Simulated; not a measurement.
# TlBiS2, r2SCAN: a self-consistent calculation at fixed positions

Program: an electronic-structure code (development build), plane waves with its own PAW datasets. The cell is a known structure type with other elements put in, at an estimated volume, with no exact symmetry. It was generated, and needn't be a real material.

## Input

Lengths are in Å, energies in eV and positions fractional. Keys for the starting density, mixing and convergence are left out.

```yaml
crystal:
  lattice:
    - [2.09381266, 3.46832396, -0.04494428]
    - [-1.98384169, 3.40483151, -0.07514819]
    - [0.01699879, -2.41422319, 7.10685904]
  atoms:
    - { symbol: Tl, position: [0.491855, 0.50067, 0.493068] }
    - { symbol: Bi, position: [0.017082, 0.012961, 0.009709] }
    - { symbol: S, position: [0.261557, 0.271236, 0.777671] }
    - { symbol: S, position: [0.724512, 0.752794, 0.197887] }
kpoints:
  mp_grid: { grid: [5, 5, 3], shift: [0.5, 0.0, 0.5] }
magnetization:
  spin_polarized: false
scf:
  occupations: { method: fermi_dirac, width: 0.0227 }
  lower_state_search: "off"
hamiltonian:
  pseudopotentials: { kind: paw }
  xc: r2scan
basis:
  ecutwfc: 500
```

## Result

- Free energy: -25682.8846 eV per cell, -6420.7211 eV per atom (its zero depends on the PAW datasets)
- Energy extrapolated to zero smearing: -25682.8846 eV per cell
- Valence electrons: 40
- k-points at the start of the run: 38
- Spin: not polarised

Electrons near each atom are the smooth valence density's integral over a sphere (radii in Å: Tl 1.40, Bi 1.40, S 1.32). The spheres may overlap, only waves up to 11 Å⁻¹ are summed, and the values aren't ionic charges.

| Atom | Electrons |
|---|---|
| Tl 1 | 11.20 |
| Bi 2 | 12.70 |
| S 3 | 5.29 |
| S 4 | 5.40 |

Long-wave Fourier components of the smooth valence density, as the integral over the cell of the density times exp(-iG·r), in electrons:

| h k l | d, Å | Re | Im |
|---|---|---|---|
| 0 0 1 | 7.063 | 4.19 | -1.04 |
| 0 0 2 | 3.531 | 11.2 | -1.27 |
| 1 0 0 | 3.504 | 0.20 | -1.39 |
| 1 1 -1 | 3.409 | 0.43 | -1.10 |
| 0 1 0 | 3.395 | 0.59 | -0.64 |
| 1 0 -1 | 3.375 | 10.2 | -0.14 |
| 0 1 -1 | 3.317 | 10.3 | 0.37 |
| 1 1 0 | 3.233 | 9.88 | -1.04 |
| 1 0 1 | 2.946 | 19.2 | -0.02 |
| 1 1 -2 | 2.929 | 19.2 | -1.69 |
| 0 1 1 | 2.854 | 18.6 | -0.78 |
| 1 0 -2 | 2.730 | -0.83 | 0.52 |
| 0 1 -2 | 2.720 | -0.99 | 1.29 |
| 1 1 1 | 2.623 | -1.05 | -2.28 |

This state isn't known to be the ground state.
